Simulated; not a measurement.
# I2CH2, r2SCAN: a self-consistent calculation at fixed positions

Program: an electronic-structure code (development build), plane waves with its own PAW datasets. The cell is strained, with displaced atoms. It was generated, and needn't be a real material.

## Input

Lengths are in Å, energies in eV and positions fractional. Keys for the starting density, mixing and convergence are left out.

```yaml
crystal:
  lattice:
    - [-3.805126, -0.002363, 2.454955]
    - [3.73504, 0.032211, 2.346614]
    - [-0.0044, 6.587479, 2.441679]
  atoms:
    - { symbol: I, position: [0.108079, 0.120125, 0.275179] }
    - { symbol: I, position: [0.376704, 0.388011, 0.734448] }
    - { symbol: C, position: [0.992672, 0.985242, 0.007354] }
    - { symbol: H, position: [0.750739, 0.986771, 0.000132] }
    - { symbol: H, position: [0.986054, 0.763644, 0.001627] }
kpoints:
  mp_grid: { grid: [5, 5, 3], shift: [0.5, 0.5, 0.0] }
magnetization:
  spin_polarized: false
scf:
  occupations: { method: fermi_dirac }
  lower_state_search: "off"
hamiltonian:
  pseudopotentials: { kind: paw }
  xc: r2scan
basis:
  ecutwfc: 500
```

## Result

- Free energy: -15338.9609 eV per cell, -3067.7922 eV per atom (its zero depends on the PAW datasets)
- Energy extrapolated to zero smearing: -15338.9609 eV per cell
- Valence electrons: 40
- k-points at the start of the run: 38
- Spin: not polarised

Electrons near each atom are the smooth valence density's integral over a sphere (radii in Å: I 1.40, C 1.06, H 0.66). The spheres may overlap, only waves up to 11 Å⁻¹ are summed, and the values aren't ionic charges.

| Atom | Electrons |
|---|---|
| I 1 | 15.09 |
| I 2 | 15.11 |
| C 3 | 4.23 |
| H 4 | 0.85 |
| H 5 | 1.03 |

Long-wave Fourier components of the smooth valence density, as its integral over the cell times exp(-iG·r), in electrons:

| h k l | d, Å | Re | Im |
|---|---|---|---|
| 0 0 1 | 6.572 | 1.44 | -0.05 |
| 1 0 1 | 3.923 | 3.87 | -15.2 |
| 1 0 0 | 3.910 | 4.34 | -15.2 |
| 0 1 1 | 3.840 | 2.71 | -14.8 |
| 0 1 0 | 3.807 | 3.14 | -14.9 |
| 1 -1 0 | 3.769 | 26.6 | 1.60 |
| 0 0 2 | 3.286 | -17.3 | 1.02 |
| 1 -1 -1 | 3.283 | 0.05 | -0.27 |
| 1 -1 1 | 3.256 | 0.11 | -0.32 |
| 1 0 2 | 3.003 | 3.12 | 17.4 |
| 1 0 -1 | 2.986 | 1.56 | 17.5 |
| 0 1 2 | 2.976 | 4.36 | 17.4 |
| 0 1 -1 | 2.930 | 2.73 | 17.4 |
| 1 -1 -2 | 2.489 | -14.1 | -2.11 |

This state isn't known to be the ground state.
